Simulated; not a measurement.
# Sb2Be2Br2S4, r2SCAN with spin-orbit coupling: a self-consistent calculation at fixed positions

Program: an electronic-structure code (development build), plane waves with its own PAW datasets. The cell is a known structure type with other elements put in, at an estimated volume. It was generated, and needn't be a real material.

## Input

Lengths are in Å, energies in eV and positions fractional. Keys for the starting density, mixing and convergence are left out.

```yaml
crystal:
  lattice:
    - [0.0, 3.796436, 0.0]
    - [6.247556, -1.898218, 0.0]
    - [0.180744, 0.0, -9.328541]
  atoms:
    - { symbol: Sb, position: [0.28673, 0.57346, 0.31185] }
    - { symbol: Sb, position: [0.71327, 0.42654, 0.68815] }
    - { symbol: Be, position: [0.0, 0.0, 0.0] }
    - { symbol: Be, position: [0.0, 0.0, 0.5] }
    - { symbol: Br, position: [0.36487, 0.72974, 0.92411] }
    - { symbol: Br, position: [0.63513, 0.27026, 0.07589] }
    - { symbol: S, position: [0.35424, 0.70848, 0.54971] }
    - { symbol: S, position: [0.64576, 0.29152, 0.45029] }
    - { symbol: S, position: [0.91539, 0.83078, 0.25877] }
    - { symbol: S, position: [0.08461, 0.16922, 0.74123] }
kpoints:
  mp_grid: { grid: [5, 3, 2], shift: [0.0, 0.0, 0.0] }
magnetization:
  noncollinear: true
  spin_orbit: true
scf:
  occupations: { method: fermi_dirac, width: 0.0159 }
hamiltonian:
  pseudopotentials: { kind: paw_fr }
  xc: r2scan
total_charge: -1
basis:
  ecutwfc: 500
```

## Result

- Free energy: -22360.0128 eV per cell, -2236.0013 eV per atom (its zero depends on the PAW datasets)
- Energy extrapolated to zero smearing: -22360.0115 eV per cell
- Valence electrons: 73
- k-points at the start of the run: 16
- Spin: spinor wavefunctions, with every site's spin moment under 0.01 μB

Electrons near each atom are the smooth valence density's integral over a sphere (radii in Å: Sb 1.40, Be 1.31, Br 1.40, S 1.32). The spheres may overlap, only waves up to 11 Å⁻¹ are summed, and the values aren't ionic charges.

| Atom | Electrons |
|---|---|
| Sb 1 | 13.15 |
| Sb 2 | 13.15 |
| Be 3 | 1.18 |
| Be 4 | 1.24 |
| Br 5 | 6.11 |
| Br 6 | 6.11 |
| S 7 | 5.42 |
| S 8 | 5.42 |
| S 9 | 5.40 |
| S 10 | 5.40 |

Long-wave Fourier components of the smooth valence density, as its integral over the cell times exp(-iG·r), in electrons:

| h k l | d, Å | Re | Im |
|---|---|---|---|
| 0 0 1 | 9.329 | -10.3 | 0.00 |
| 0 1 0 | 6.246 | -19.5 | 0.00 |
| 0 1 1 | 5.237 | 19.4 | 0.00 |
| 0 1 -1 | 5.144 | -1.47 | 0.00 |
| 0 0 2 | 4.664 | -10.4 | 0.00 |
| 0 1 2 | 3.772 | -0.51 | 0.00 |
| 0 1 -2 | 3.703 | 18.4 | 0.00 |
| 1 0 0 | 3.632 | -6.72 | 0.00 |
| 1 -1 0 | 3.632 | -6.72 | 0.00 |
| 1 0 1 | 3.391 | -9.50 | 0.00 |
| 1 -1 -1 | 3.391 | -9.50 | 0.00 |
| 1 0 -1 | 3.378 | 11.1 | 0.00 |
| 1 -1 1 | 3.378 | 11.1 | 0.00 |
| 0 2 0 | 3.123 | -2.09 | 0.00 |

This state isn't known to be the ground state.
